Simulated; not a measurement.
# ErMn3N, r2SCAN0: a self-consistent calculation at fixed positions

Program: an electronic-structure code (development build), plane waves with its own PAW datasets. The cell is a known structure type with other elements put in, at an estimated volume. It was generated, and needn't be a real material.

## Input

Lengths are in Å, energies in eV and positions fractional. Keys for the starting density, mixing and convergence are left out.

```yaml
crystal:
  lattice:
    - [4.264218, 0.0, 0.0]
    - [0.0, 4.264218, 0.0]
    - [0.0, 0.0, 4.264218]
  atoms:
    - { symbol: Er, position: [0.0, 0.0, 0.0] }
    - { symbol: Mn, position: [0.0, 0.5, 0.5] }
    - { symbol: Mn, position: [0.5, 0.0, 0.5] }
    - { symbol: Mn, position: [0.5, 0.5, 0.0] }
    - { symbol: "N", position: [0.5, 0.5, 0.5] }
kpoints:
  mp_grid: { grid: [3, 3, 3], shift: [0, 0, 0] }
magnetization:
  spin_polarized: false
scf:
  occupations: { method: fermi_dirac }
hamiltonian:
  pseudopotentials: { kind: paw }
  xc: r2scan0
basis:
  ecutwfc: 500
```

## Result

The hybrid ran on the mesh above. Its free energy and density were then corrected to a 4×4×4 mesh, by adding the change that an r2SCAN run showed between the two meshes.

- Free energy: -24172.9172 eV per cell, -4834.5834 eV per atom (its zero depends on the PAW datasets)
- Valence electrons: 72
- Spin: not polarised

Electrons near each atom are the smooth valence density's integral over a sphere (radii in Å: Er 1.40, Mn 1.40, N 1.02). The spheres may overlap, only waves up to 11 Å⁻¹ are summed, and the values aren't ionic charges.

| Atom | Electrons |
|---|---|
| Er 1 | 20.11 |
| Mn 2 | 14.41 |
| Mn 3 | 14.38 |
| Mn 4 | 14.39 |
| N 5 | 4.82 |

Long-wave Fourier components of the smooth valence density, as its integral over the cell times exp(-iG·r), in electrons:

| h k l | d, Å | Re | Im |
|---|---|---|---|
| 0 0 1 | 4.264 | 1.15 | 0.00 |
| 0 1 0 | 4.264 | 1.11 | 0.00 |
| 1 0 0 | 4.264 | 1.24 | 0.00 |
| 0 1 1 | 3.015 | 7.37 | 0.00 |
| 0 1 -1 | 3.015 | 7.62 | 0.00 |
| 1 0 1 | 3.015 | 7.49 | 0.00 |
| 1 0 -1 | 3.015 | 7.55 | 0.00 |
| 1 1 0 | 3.015 | 7.49 | 0.00 |
| 1 -1 0 | 3.015 | 7.52 | 0.00 |
| 1 1 1 | 2.462 | 37.1 | 0.00 |
| 1 1 -1 | 2.462 | 37.0 | 0.00 |
| 1 -1 1 | 2.462 | 37.0 | 0.00 |
| 1 -1 -1 | 2.462 | 36.9 | 0.00 |
| 0 0 2 | 2.132 | 37.3 | 0.00 |

This state isn't known to be the ground state.
